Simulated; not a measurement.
# Tb4Ge4, r2SCAN: a self-consistent calculation at fixed positions

Program: an electronic-structure code (development build), plane waves with its own PAW datasets. The cell is strained, with displaced atoms. It was generated, and needn't be a real material.

## Input

Lengths are in Å, energies in eV and positions fractional. Keys for the starting density, mixing and convergence are left out.

```yaml
crystal:
  lattice:
    - [6.408828, 5.307676, -0.029258]
    - [2.172604, -5.351387, 0.01315]
    - [4.305466, 0.003379, -7.888077]
  atoms:
    - { symbol: Tb, position: [0.187561, 0.852501, 0.751506] }
    - { symbol: Tb, position: [0.686224, 0.42577, 0.766428] }
    - { symbol: Tb, position: [0.257094, 0.636658, 0.286938] }
    - { symbol: Tb, position: [0.780501, 0.024604, 0.219081] }
    - { symbol: Ge, position: [0.360481, 0.518119, 0.766366] }
    - { symbol: Ge, position: [0.896219, 0.002906, 0.750784] }
    - { symbol: Ge, position: [0.162574, 0.007254, 0.252319] }
    - { symbol: Ge, position: [0.662169, 0.503718, 0.236785] }
kpoints:
  mp_grid: { grid: [3, 4, 3], shift: [0.5, 0.5, 0.5] }
magnetization:
  spin_polarized: false
scf:
  occupations: { method: cold, width: 0.0557 }
hamiltonian:
  pseudopotentials: { kind: paw }
  xc: r2scan
basis:
  ecutwfc: 500
```

## Result

- Free energy: -57012.1412 eV per cell, -7126.5176 eV per atom (its zero depends on the PAW datasets)
- Energy extrapolated to zero smearing: -57012.1354 eV per cell
- Valence electrons: 132
- k-points at the start of the run: 18
- Spin: not polarised

Electrons near each atom are the smooth valence density's integral over a sphere (radii in Å: Tb 1.40, Ge 1.40). The spheres may overlap, only waves up to 11 Å⁻¹ are summed, and the values aren't ionic charges.

| Atom | Electrons |
|---|---|
| Tb 1 | 16.70 |
| Tb 2 | 16.62 |
| Tb 3 | 16.76 |
| Tb 4 | 16.63 |
| Ge 5 | 12.72 |
| Ge 6 | 12.64 |
| Ge 7 | 12.78 |
| Ge 8 | 12.60 |

Long-wave Fourier components of the smooth valence density, as its integral over the cell times exp(-iG·r), in electrons:

| h k l | d, Å | Re | Im |
|---|---|---|---|
| 0 0 1 | 7.880 | 3.63 | 0.66 |
| 1 0 1 | 7.104 | 0.71 | 8.16 |
| 1 0 0 | 7.070 | 4.34 | -2.53 |
| 1 -1 0 | 5.340 | 10.5 | -5.30 |
| 0 1 0 | 5.203 | 0.75 | 15.8 |
| 0 1 1 | 5.195 | 3.68 | -13.2 |
| 1 -1 1 | 4.434 | 17.8 | 3.37 |
| 1 -1 -1 | 4.407 | -10.8 | -4.79 |
| 1 0 2 | 4.392 | 9.03 | -0.64 |
| 1 0 -1 | 4.368 | -2.91 | 7.72 |
| 1 1 1 | 3.995 | 0.31 | 14.5 |
| 2 0 1 | 3.967 | -16.7 | 17.8 |
| 0 0 2 | 3.940 | -96.5 | 4.92 |
| 0 1 -1 | 3.806 | -0.58 | 5.24 |

This state isn't known to be the ground state.
